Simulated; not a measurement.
# B2Br2Li2, a composed functional: a self-consistent calculation at fixed positions

Program: an electronic-structure code (development build), plane waves with its own PAW datasets. The cell is a known structure type with other elements put in, then strained and with its atoms displaced. It was generated, and needn't be a real material.

## Input

Lengths are in Å, energies in eV and positions fractional. Keys for the starting density, mixing and convergence are left out.

```yaml
crystal:
  lattice:
    - [4.142276, 0.003089, 0.000912]
    - [-2.068463, 3.573299, 0.000241]
    - [0.001482, 0.001308, 6.705754]
  atoms:
    - { symbol: B, position: [0.338862, 0.675028, 0.065622] }
    - { symbol: B, position: [0.694087, 0.35678, 0.556527] }
    - { symbol: Br, position: [0.330188, 0.668113, 0.451773] }
    - { symbol: Br, position: [0.675539, 0.328769, 0.956319] }
    - { symbol: Li, position: [0.986586, 0.991243, 0.244384] }
    - { symbol: Li, position: [0.014336, 0.013869, 0.749191] }
kpoints:
  mp_grid: { grid: [3, 3, 2], shift: [0, 0, 0] }
magnetization:
  spin_polarized: false
scf:
  occupations: { method: methfessel_paxton, width: 0.0183 }
hamiltonian:
  pseudopotentials: { kind: paw }
  xc:
    exchange: pbe
    correlation: pbe
    exx: [{ coeff: 0.276, omega: 1.054 }, { coeff: 0.08 }]
basis:
  ecutwfc: 420
```

## Result

The hybrid ran on the mesh above. Its free energy and density were then corrected to a 5×5×3 mesh, by adding the change that a PBE run showed between the two meshes.

- Free energy: -6284.3304 eV per cell, -1047.3884 eV per atom (its zero depends on the PAW datasets)
- Valence electrons: 26
- k-points at the start of the run: 10
- Spin: not polarised

Electrons near each atom are the smooth valence density's integral over a sphere (radii in Å: B 1.15, Br 1.40, Li 1.40). The spheres may overlap, only waves up to 11 Å⁻¹ are summed, and the values aren't ionic charges.

| Atom | Electrons |
|---|---|
| B 1 | 2.25 |
| B 2 | 2.25 |
| Br 3 | 6.09 |
| Br 4 | 6.09 |
| Li 5 | 2.57 |
| Li 6 | 2.55 |

Long-wave Fourier components of the smooth valence density, as its integral over the cell times exp(-iG·r), in electrons:

| h k l | d, Å | Re | Im |
|---|---|---|---|
| 0 0 1 | 6.706 | 0.07 | -0.29 |
| 1 0 0 | 3.587 | -0.96 | 0.25 |
| 1 -1 0 | 3.582 | -1.78 | 0.16 |
| 0 1 0 | 3.575 | -1.38 | 0.09 |
| 0 0 2 | 3.353 | 3.91 | 1.38 |
| 1 0 1 | 3.163 | -2.22 | 3.07 |
| 1 0 -1 | 3.162 | 2.05 | 2.69 |
| 1 -1 1 | 3.160 | 2.33 | -2.67 |
| 1 -1 -1 | 3.159 | -2.48 | -2.74 |
| 0 1 1 | 3.155 | 2.98 | -2.98 |
| 0 1 -1 | 3.154 | -2.34 | -2.99 |
| 1 0 2 | 2.450 | -4.96 | -0.27 |
| 1 0 -2 | 2.449 | -5.14 | 0.62 |
| 1 -1 2 | 2.448 | -5.44 | -0.68 |

This state isn't known to be the ground state.
